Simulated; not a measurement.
# Bi2Pd4O8Li2, a composed functional: a self-consistent calculation at fixed positions

Program: an electronic-structure code (development build), plane waves with its own PAW datasets. The cell is a slab in vacuum. It was generated, and needn't be a real material.

## Input

Lengths are in Å, energies in eV and positions fractional. Keys for the starting density, mixing and convergence are left out.

```yaml
crystal:
  lattice:
    - [4.320411, 0.0, 0.0]
    - [0.021141, -6.686044, 0.0]
    - [0.0, 0.0, 22.33499428]
  atoms:
    - { symbol: Bi, position: [0.507891, 0.270107, 0.38627729] }
    - { symbol: Bi, position: [0.551057, 0.764414, 0.54224242] }
    - { symbol: Pd, position: [0.010537, 0.012875, 0.61539362] }
    - { symbol: Pd, position: [0.003859, 0.02799, 0.44944043] }
    - { symbol: Pd, position: [0.052071, 0.498043, 0.45960419] }
    - { symbol: Pd, position: [0.020156, 0.527512, 0.60796021] }
    - { symbol: O, position: [0.267711, 0.993813, 0.38056871] }
    - { symbol: O, position: [0.224412, 0.259702, 0.45735746] }
    - { symbol: O, position: [0.242956, 0.527892, 0.39266867] }
    - { symbol: O, position: [0.304708, 0.242904, 0.60949108] }
    - { symbol: O, position: [0.770972, 0.047949, 0.53915807] }
    - { symbol: O, position: [0.792624, 0.795366, 0.61943129] }
    - { symbol: O, position: [0.768808, 0.47314, 0.53913372] }
    - { symbol: O, position: [0.778125, 0.724126, 0.44492437] }
    - { symbol: Li, position: [0.509449, 0.268875, 0.53436193] }
    - { symbol: Li, position: [0.494924, 0.744894, 0.38280413] }
kpoints:
  mp_grid: { grid: [4, 3, 1], shift: [0.0, 0.0, 0.0] }
magnetization:
  spin_polarized: false
scf:
  occupations: { method: fermi_dirac }
  lower_state_search: "off"
hamiltonian:
  pseudopotentials: { kind: paw }
  xc:
    exchange: { pbe: { weight: 1.0, kappa: 1.206, mu: 0.2091 } }
    correlation: pbesol
efield:
  axis: 3
  dipole_correction: true
basis:
  ecutwfc: 420
```

## Result

- Free energy: -57673.6808 eV per cell, -3604.6051 eV per atom (its zero depends on the PAW datasets)
- Energy extrapolated to zero smearing: -57673.6286 eV per cell
- Valence electrons: 156
- k-points at the start of the run: 7
- Spin: not polarised

Electrons near each atom are the smooth valence density's integral over a sphere (radii in Å: Bi 1.40, Pd 1.40, O 0.95, Li 1.40). The spheres may overlap, only waves up to 11 Å⁻¹ are summed, and the values aren't ionic charges.

| Atom | Electrons |
|---|---|
| Bi 1 | 13.09 |
| Bi 2 | 13.01 |
| Pd 3 | 17.90 |
| Pd 4 | 17.74 |
| Pd 5 | 18.66 |
| Pd 6 | 17.36 |
| O 7 | 5.67 |
| O 8 | 6.02 |
| O 9 | 5.89 |
| O 10 | 5.53 |
| O 11 | 5.67 |
| O 12 | 5.87 |
| O 13 | 5.73 |
| O 14 | 5.65 |
| Li 15 | 4.18 |
| Li 16 | 3.77 |

Long-wave Fourier components of the smooth valence density, as its integral over the cell times exp(-iG·r), in electrons:

| h k l | d, Å | Re | Im |
|---|---|---|---|
| 0 0 1 | 22.335 | -133 | 5.20 |
| 0 0 2 | 11.168 | 75.2 | -5.79 |
| 0 0 3 | 7.445 | -10.3 | -0.17 |
| 0 1 0 | 6.686 | -0.39 | -3.30 |
| 0 1 1 | 6.405 | -7.62 | 4.10 |
| 0 1 -1 | 6.405 | 10.7 | -0.38 |
| 0 1 2 | 5.737 | 10.1 | -1.56 |
| 0 1 -2 | 5.737 | -18.2 | 4.58 |
| 0 0 4 | 5.584 | -34.5 | 10.7 |
| 0 1 3 | 4.974 | -7.64 | -2.55 |
| 0 1 -3 | 4.974 | 19.3 | -6.67 |
| 0 0 5 | 4.467 | 46.1 | -21.1 |
| 1 0 0 | 4.320 | 33.5 | -3.80 |
| 0 1 4 | 4.286 | 3.48 | 5.51 |

This state isn't known to be the ground state.
